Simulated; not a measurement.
# Rh2, r2SCAN: a self-consistent calculation at fixed positions

Program: an electronic-structure code (development build), plane waves with its own PAW datasets. The cell is a known structure type with other elements put in, then strained and with its atoms displaced. It was generated, and needn't be a real material.

## Input

Lengths are in Å, energies in eV and positions fractional. Keys for the starting density, mixing and convergence are left out.

```yaml
crystal:
  lattice:
    - [2.733221, 0.034225, 0.04836]
    - [-1.336971, 2.357018, 0.06176]
    - [0.076362, 0.156694, 4.007961]
  atoms:
    - { symbol: Rh, position: [0.25291, 0.661486, 0.222612] }
    - { symbol: Rh, position: [0.689629, 0.321947, 0.795837] }
kpoints:
  mp_grid: { grid: [7, 7, 5], shift: [0.0, 0.0, 0.0] }
magnetization:
  spin_polarized: false
scf:
  occupations: { method: fermi_dirac }
  lower_state_search: "off"
hamiltonian:
  pseudopotentials: { kind: paw }
  xc: r2scan
basis:
  ecutwfc: 500
```

## Result

- Free energy: -12829.0663 eV per cell, -6414.5331 eV per atom (its zero depends on the PAW datasets)
- Energy extrapolated to zero smearing: -12829.0279 eV per cell
- Valence electrons: 34
- k-points at the start of the run: 123
- Spin: not polarised

Electrons near each atom are the smooth valence density's integral over a sphere (radii in Å: Rh 1.40). The spheres may overlap, only waves up to 11 Å⁻¹ are summed, and the values aren't ionic charges.

| Atom | Electrons |
|---|---|
| Rh 1 | 16.92 |
| Rh 2 | 16.92 |

Long-wave Fourier components of the smooth valence density, as its integral over the cell times exp(-iG·r), in electrons:

| h k l | d, Å | Re | Im |
|---|---|---|---|
| 0 0 1 | 3.998 | 5.91 | -0.34 |
| 1 0 0 | 2.390 | -3.30 | -0.60 |
| 0 1 0 | 2.369 | -8.12 | -0.42 |
| 1 -1 0 | 2.343 | -12.5 | -1.62 |
| 1 0 1 | 2.116 | -14.4 | -1.77 |
| 0 1 1 | 2.108 | 10.7 | -0.06 |
| 1 -1 -1 | 2.027 | -10.7 | -2.03 |
| 1 -1 1 | 2.016 | 6.06 | 0.43 |
| 0 0 2 | 1.999 | -11.8 | 1.38 |
| 1 0 -1 | 1.992 | 11.7 | 2.84 |
| 0 1 -1 | 1.974 | -12.5 | -1.38 |
| 1 0 2 | 1.588 | -2.22 | -0.14 |
| 0 1 2 | 1.587 | 7.12 | -0.46 |
| 1 -1 -2 | 1.526 | 2.96 | 0.74 |

This state isn't known to be the ground state.
